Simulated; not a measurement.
# BaDyFe4O8, a composed functional: a self-consistent calculation at fixed positions

Program: an electronic-structure code (development build), plane waves with its own PAW datasets. The cell is disordered. It was generated, and needn't be a real material.

## Input

Lengths are in Å, energies in eV and positions fractional. Keys for the starting density, mixing and convergence are left out.

```yaml
crystal:
  lattice:
    - [5.640174, -0.404733, -0.612652]
    - [-0.029921, 6.513281, -0.451719]
    - [0.335205, 1.619227, 5.251891]
  atoms:
    - { symbol: Ba, position: [0.152902, 0.649986, 0.605856] }
    - { symbol: Dy, position: [0.779027, 0.208349, 0.574342] }
    - { symbol: Fe, position: [0.273534, 0.130062, 0.559788] }
    - { symbol: Fe, position: [0.537014, 0.156729, 0.056095] }
    - { symbol: Fe, position: [0.761953, 0.535779, 0.006872] }
    - { symbol: Fe, position: [0.125142, 0.298301, 0.103083] }
    - { symbol: O, position: [0.391549, 0.576513, 0.061745] }
    - { symbol: O, position: [0.533662, 0.822994, 0.832891] }
    - { symbol: O, position: [0.122657, 0.934813, 0.900941] }
    - { symbol: O, position: [0.510019, 0.927251, 0.414329] }
    - { symbol: O, position: [0.112905, 0.664582, 0.104588] }
    - { symbol: O, position: [0.891328, 0.029664, 0.041668] }
    - { symbol: O, position: [0.680843, 0.728096, 0.605754] }
    - { symbol: O, position: [0.345862, 0.845892, 0.163081] }
kpoints:
  mp_grid: { grid: [3, 3, 4], shift: [0.0, 0.5, 0.0] }
magnetization:
  spin_polarized: false
scf:
  occupations: { method: fermi_dirac }
  lower_state_search: "off"
hamiltonian:
  pseudopotentials: { kind: paw }
  xc: { exchange: { slater: 0.25, rpw86: 0.75 }, correlation: lda }
basis:
  ecutwfc: 420
```

## Result

- Free energy: -39242.5995 eV per cell, -2803.0428 eV per atom (its zero depends on the PAW datasets)
- Energy extrapolated to zero smearing: -39241.9518 eV per cell
- Valence electrons: 142
- k-points at the start of the run: 19
- Spin: not polarised

Electrons near each atom are the smooth valence density's integral over a sphere (radii in Å: Ba 1.40, Dy 1.40, Fe 1.40, O 0.95). The spheres may overlap, only waves up to 11 Å⁻¹ are summed, and the values aren't ionic charges.

| Atom | Electrons |
|---|---|
| Ba 1 | 7.44 |
| Dy 2 | 17.83 |
| Fe 3 | 15.34 |
| Fe 4 | 15.29 |
| Fe 5 | 15.29 |
| Fe 6 | 15.33 |
| O 7 | 5.44 |
| O 8 | 5.38 |
| O 9 | 5.42 |
| O 10 | 5.48 |
| O 11 | 5.49 |
| O 12 | 5.43 |
| O 13 | 5.42 |
| O 14 | 5.41 |

Long-wave Fourier components of the smooth valence density, as its integral over the cell times exp(-iG·r), in electrons:

| h k l | d, Å | Re | Im |
|---|---|---|---|
| 0 1 0 | 6.349 | 12.3 | -18.2 |
| 1 0 0 | 5.668 | -5.89 | -1.20 |
| 0 0 1 | 5.356 | 20.9 | -0.14 |
| 0 1 1 | 4.637 | -21.7 | 11.1 |
| 1 -1 0 | 4.349 | -16.3 | -2.85 |
| 1 1 0 | 4.117 | -9.23 | -14.1 |
| 1 0 -1 | 3.992 | 12.2 | -0.62 |
| 1 0 1 | 3.800 | -8.79 | 0.75 |
| 1 -1 -1 | 3.744 | 0.75 | -10.0 |
| 0 1 -1 | 3.705 | -12.7 | 0.94 |
| 1 1 1 | 3.451 | 2.94 | 8.39 |
| 0 2 0 | 3.174 | -15.4 | -27.1 |
| 1 1 -1 | 3.104 | -5.64 | -4.16 |
| 1 -1 1 | 3.099 | 8.60 | -1.25 |

This state isn't known to be the ground state.
